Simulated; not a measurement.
# Tm4Se3S, r2SCAN: a self-consistent calculation at fixed positions

Program: an electronic-structure code (development build), plane waves with its own PAW datasets. The cell is a crystal's, with a point defect. It was generated, and needn't be a real material.

## Input

Lengths are in Å, energies in eV and positions fractional. Keys for the starting density, mixing and convergence are left out.

```yaml
crystal:
  lattice:
    - [-3.011245, 2.847936, 5.709377]
    - [2.908619, -2.960314, 5.714253]
    - [2.827094, 2.771287, -0.053751]
  atoms:
    - { symbol: Tm, position: [0.960545, 0.035378, 0.019948] }
    - { symbol: Tm, position: [0.026098, 0.479997, 0.514208] }
    - { symbol: Tm, position: [0.498935, 0.011098, 0.578712] }
    - { symbol: Tm, position: [0.494209, 0.518489, 0.003914] }
    - { symbol: Se, position: [0.207969, 0.263033, 0.010663] }
    - { symbol: S, position: [0.24404, 0.754403, 0.464317] }
    - { symbol: Se, position: [0.746916, 0.224366, 0.452826] }
    - { symbol: Se, position: [0.764757, 0.766897, 0.972915] }
kpoints:
  mp_grid: { grid: [3, 3, 5], shift: [0.0, 0.0, 0.5] }
magnetization:
  spin_polarized: false
scf:
  occupations: { method: fermi_dirac }
  lower_state_search: standard
hamiltonian:
  pseudopotentials: { kind: paw }
  xc: r2scan
total_charge: -2
basis:
  ecutwfc: 500
```

## Result

- Free energy: -69017.6464 eV per cell, -8627.2058 eV per atom (its zero depends on the PAW datasets)
- Energy extrapolated to zero smearing: -69017.1522 eV per cell
- Valence electrons: 148
- k-points at the start of the run: 23
- Spin: not polarised

Electrons near each atom are the smooth valence density's integral over a sphere (radii in Å: Tm 1.40, Se 1.40, S 1.32). The spheres may overlap, only waves up to 11 Å⁻¹ are summed, and the values aren't ionic charges.

| Atom | Electrons |
|---|---|
| Tm 1 | 21.32 |
| Tm 2 | 21.21 |
| Tm 3 | 21.15 |
| Tm 4 | 21.03 |
| Se 5 | 15.49 |
| S 6 | 5.46 |
| Se 7 | 15.50 |
| Se 8 | 15.41 |

Long-wave Fourier components of the smooth valence density, as its integral over the cell times exp(-iG·r), in electrons:

| h k l | d, Å | Re | Im |
|---|---|---|---|
| 0 1 0 | 6.715 | 2.61 | -15.7 |
| 1 0 0 | 6.705 | 4.24 | 10.8 |
| 1 1 0 | 5.710 | -9.13 | 3.82 |
| 1 -1 0 | 4.146 | 6.93 | 21.3 |
| 0 0 1 | 3.957 | 11.4 | 4.25 |
| 1 2 0 | 3.462 | -0.61 | -3.65 |
| 2 1 0 | 3.458 | -11.1 | 15.5 |
| 1 0 -1 | 3.456 | 1.17 | 6.82 |
| 0 1 -1 | 3.409 | 4.99 | 4.64 |
| 0 1 1 | 3.409 | -5.31 | 13.8 |
| 1 0 1 | 3.362 | 2.67 | -9.67 |
| 0 2 0 | 3.357 | 27.2 | -8.44 |
| 2 0 0 | 3.352 | 27.8 | -0.40 |
| 1 1 -1 | 3.294 | 28.4 | 12.8 |

This state isn't known to be the ground state.
